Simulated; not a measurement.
# Rb2Br6Fe2, r2SCAN: a self-consistent calculation at fixed positions

Program: an electronic-structure code (development build), plane waves with its own PAW datasets. The cell is a known structure type with other elements put in, then strained and with its atoms displaced. It was generated, and needn't be a real material.

## Input

Lengths are in Å, energies in eV and positions fractional. Keys for the starting density, mixing and convergence are left out.

```yaml
crystal:
  lattice:
    - [3.792073, 6.647844, 0.049908]
    - [-3.72612, 6.609766, -0.080755]
    - [0.114571, -0.015616, 6.624534]
  atoms:
    - { symbol: Rb, position: [0.343301, 0.327734, 0.752358] }
    - { symbol: Rb, position: [0.692013, 0.689691, 0.247025] }
    - { symbol: Br, position: [0.142027, 0.195702, 0.252171] }
    - { symbol: Br, position: [0.813412, 0.295507, 0.762841] }
    - { symbol: Br, position: [0.674792, 0.162202, 0.262832] }
    - { symbol: Br, position: [0.822055, 0.825715, 0.759474] }
    - { symbol: Br, position: [0.189485, 0.663097, 0.289875] }
    - { symbol: Br, position: [0.286839, 0.849192, 0.730473] }
    - { symbol: Fe, position: [0.99186, 0.020123, 0.989876] }
    - { symbol: Fe, position: [0.967187, 0.015764, 0.521546] }
kpoints:
  mp_grid: { grid: [3, 3, 3], shift: [0.0, 0.5, 0.0] }
magnetization:
  spin_polarized: false
scf:
  occupations: { method: fermi_dirac }
  lower_state_search: "off"
hamiltonian:
  pseudopotentials: { kind: paw }
  xc: r2scan
basis:
  ecutwfc: 500
```

## Result

- Free energy: -32292.9615 eV per cell, -3229.2962 eV per atom (its zero depends on the PAW datasets)
- Energy extrapolated to zero smearing: -32292.9563 eV per cell
- Valence electrons: 92
- k-points at the start of the run: 14
- Spin: not polarised

Electrons near each atom are the smooth valence density's integral over a sphere (radii in Å: Rb 1.40, Br 1.40, Fe 1.40). The spheres may overlap, only waves up to 11 Å⁻¹ are summed, and the values aren't ionic charges.

| Atom | Electrons |
|---|---|
| Rb 1 | 7.43 |
| Rb 2 | 7.43 |
| Br 3 | 6.04 |
| Br 4 | 6.20 |
| Br 5 | 6.08 |
| Br 6 | 6.06 |
| Br 7 | 6.05 |
| Br 8 | 6.11 |
| Fe 9 | 15.11 |
| Fe 10 | 15.21 |

Long-wave Fourier components of the smooth valence density, as its integral over the cell times exp(-iG·r), in electrons:

| h k l | d, Å | Re | Im |
|---|---|---|---|
| 1 1 0 | 6.628 | 28.8 | 3.31 |
| 0 0 1 | 6.622 | -1.59 | 2.93 |
| 1 0 0 | 6.566 | 29.1 | 4.59 |
| 0 1 0 | 6.509 | 29.4 | -4.07 |
| 1 0 1 | 4.729 | 2.78 | 1.76 |
| 0 1 -1 | 4.719 | -3.09 | -5.76 |
| 1 1 -1 | 4.696 | 1.93 | -8.83 |
| 1 1 1 | 4.673 | -4.30 | 2.20 |
| 1 0 -1 | 4.599 | -2.04 | -1.73 |
| 0 1 1 | 4.568 | 3.19 | 2.47 |
| 2 1 0 | 3.826 | 26.5 | -1.37 |
| 1 2 0 | 3.792 | 27.7 | -6.11 |
| 1 -1 0 | 3.757 | 26.9 | 6.82 |
| 2 1 1 | 3.332 | -1.81 | -0.45 |

This state isn't known to be the ground state.
